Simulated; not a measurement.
# AgSbLi2Hg4Pd4, PBE: a self-consistent calculation at fixed positions

Program: an electronic-structure code (development build), plane waves with its own PAW datasets. The cell is a stack of two films. It was generated, and needn't be a real material.

## Input

Lengths are in Å, energies in eV and positions fractional. Keys for the starting density, mixing and convergence are left out.

```yaml
crystal:
  lattice:
    - [4.578005, -0.000408, 0.002897]
    - [-0.000408, 4.599793, 0.051049]
    - [0.007245, 0.127681, 11.492851]
  atoms:
    - { symbol: Ag, position: [0.535661, 0.557602, 0.245571] }
    - { symbol: Sb, position: [0.065264, 0.547063, 0.073147] }
    - { symbol: Li, position: [0.061979, 0.024481, 0.237502] }
    - { symbol: Li, position: [0.486063, 0.150942, 0.086295] }
    - { symbol: Hg, position: [0.074135, 0.762845, 0.434331] }
    - { symbol: Hg, position: [0.077095, 0.84058, 0.730484] }
    - { symbol: Pd, position: [0.093, 0.37659, 0.590955] }
    - { symbol: Pd, position: [0.122755, 0.330276, 0.870257] }
    - { symbol: Pd, position: [0.629868, 0.803592, 0.572057] }
    - { symbol: Pd, position: [0.664683, 0.886671, 0.889477] }
    - { symbol: Hg, position: [0.585181, 0.296625, 0.42744] }
    - { symbol: Hg, position: [0.648788, 0.371094, 0.716401] }
kpoints:
  mp_grid: { grid: [4, 4, 2], shift: [0.0, 0.0, 0.5] }
magnetization:
  spin_polarized: false
scf:
  occupations: { method: fermi_dirac }
  lower_state_search: "off"
hamiltonian:
  pseudopotentials: { kind: paw }
  xc: pbe
basis:
  ecutwfc: 420
```

## Result

- Free energy: -97629.0382 eV per cell, -8135.7532 eV per atom (its zero depends on the PAW datasets)
- Energy extrapolated to zero smearing: -97628.9448 eV per cell
- Valence electrons: 192
- k-points at the start of the run: 16
- Spin: not polarised

Electrons near each atom are the smooth valence density's integral over a sphere (radii in Å: Ag 1.40, Sb 1.40, Li 1.40, Hg 1.40, Pd 1.40). The spheres may overlap, only waves up to 11 Å⁻¹ are summed, and the values aren't ionic charges.

| Atom | Electrons |
|---|---|
| Ag 1 | 18.13 |
| Sb 2 | 13.07 |
| Li 3 | 2.62 |
| Li 4 | 2.65 |
| Hg 5 | 18.69 |
| Hg 6 | 18.68 |
| Pd 7 | 17.41 |
| Pd 8 | 17.21 |
| Pd 9 | 17.34 |
| Pd 10 | 17.06 |
| Hg 11 | 18.69 |
| Hg 12 | 18.73 |

Long-wave Fourier components of the smooth valence density, as its integral over the cell times exp(-iG·r), in electrons:

| h k l | d, Å | Re | Im |
|---|---|---|---|
| 0 0 1 | 11.491 | -30.3 | 33.6 |
| 0 0 2 | 5.745 | -2.32 | 6.15 |
| 0 1 0 | 4.599 | -29.8 | 9.63 |
| 1 0 0 | 4.578 | 5.65 | 9.25 |
| 0 1 1 | 4.303 | 9.30 | 10.4 |
| 1 0 1 | 4.255 | 2.02 | 12.6 |
| 1 0 -1 | 4.251 | 11.6 | -26.1 |
| 0 1 -1 | 4.237 | -2.58 | -17.7 |
| 0 0 3 | 3.830 | -11.6 | -2.39 |
| 0 1 2 | 3.630 | 11.4 | 17.1 |
| 1 0 2 | 3.583 | 8.11 | -8.48 |
| 1 0 -2 | 3.578 | 12.8 | 1.92 |
| 0 1 -2 | 3.552 | 2.08 | -14.0 |
| 1 -1 0 | 3.245 | 3.94 | -3.58 |

This state isn't known to be the ground state.
